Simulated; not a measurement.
# Se4As2S4, PBE: a self-consistent calculation at fixed positions

Program: an electronic-structure code (development build), plane waves with its own PAW datasets. The cell is a known structure type with other elements put in, at an estimated volume. It was generated, and needn't be a real material.

## Input

Lengths are in Å, energies in eV and positions fractional. Keys for the starting density, mixing and convergence are left out.

```yaml
crystal:
  lattice:
    - [0.0, 3.95894, 0.0]
    - [5.374918, -1.97947, 0.0]
    - [-0.047159, 1.97947, -11.296469]
  atoms:
    - { symbol: Se, position: [0.9548, 0.7341, 0.8245] }
    - { symbol: Se, position: [0.0452, 0.2659, 0.1755] }
    - { symbol: Se, position: [0.8119, 0.2259, 0.6021] }
    - { symbol: Se, position: [0.1881, 0.7741, 0.3979] }
    - { symbol: As, position: [0.3942, 0.7728, 0.9844] }
    - { symbol: As, position: [0.6058, 0.2272, 0.0156] }
    - { symbol: S, position: [0.2114, 0.1852, 0.7624] }
    - { symbol: S, position: [0.7886, 0.8148, 0.2376] }
    - { symbol: S, position: [0.5937, 0.779, 0.5916] }
    - { symbol: S, position: [0.4063, 0.221, 0.4084] }
kpoints:
  mp_grid: { grid: [5, 4, 2], shift: [0.0, 0.0, 0.5] }
magnetization:
  spin_polarized: false
scf:
  occupations: { method: gaussian, width: 0.0951 }
  lower_state_search: "off"
hamiltonian:
  pseudopotentials: { kind: paw }
  xc: pbe
basis:
  ecutwfc: 420
```

## Result

- Free energy: -35192.3917 eV per cell, -3519.2392 eV per atom (its zero depends on the PAW datasets)
- Energy extrapolated to zero smearing: -35192.3724 eV per cell
- Valence electrons: 118
- k-points at the start of the run: 20
- Spin: not polarised

Electrons near each atom are the smooth valence density's integral over a sphere (radii in Å: Se 1.40, As 1.40, S 1.32). The spheres may overlap, only waves up to 11 Å⁻¹ are summed, and the values aren't ionic charges.

| Atom | Electrons |
|---|---|
| Se 1 | 14.71 |
| Se 2 | 14.71 |
| Se 3 | 14.64 |
| Se 4 | 14.64 |
| As 5 | 13.75 |
| As 6 | 13.75 |
| S 7 | 5.03 |
| S 8 | 5.03 |
| S 9 | 5.03 |
| S 10 | 5.03 |

Long-wave Fourier components of the smooth valence density, as its integral over the cell times exp(-iG·r), in electrons:

| h k l | d, Å | Re | Im |
|---|---|---|---|
| 0 0 1 | 11.296 | 9.35 | 0.00 |
| 0 0 2 | 5.648 | 11.4 | 0.00 |
| 0 1 0 | 5.375 | 10.4 | 0.00 |
| 0 1 -1 | 4.861 | 5.15 | 0.00 |
| 0 1 1 | 4.846 | -9.21 | 0.00 |
| 0 1 -2 | 3.902 | 43.6 | 0.00 |
| 0 1 2 | 3.886 | -36.6 | 0.00 |
| 0 0 3 | 3.765 | 5.42 | 0.00 |
| 1 0 0 | 3.667 | 10.7 | 0.00 |
| 1 -1 1 | 3.667 | 10.7 | 0.00 |
| 1 0 1 | 3.665 | -23.0 | 0.00 |
| 1 -1 0 | 3.665 | -23.0 | 0.00 |
| 1 0 -1 | 3.334 | 3.73 | 0.00 |
| 1 -1 2 | 3.334 | 3.73 | 0.00 |

This state isn't known to be the ground state.
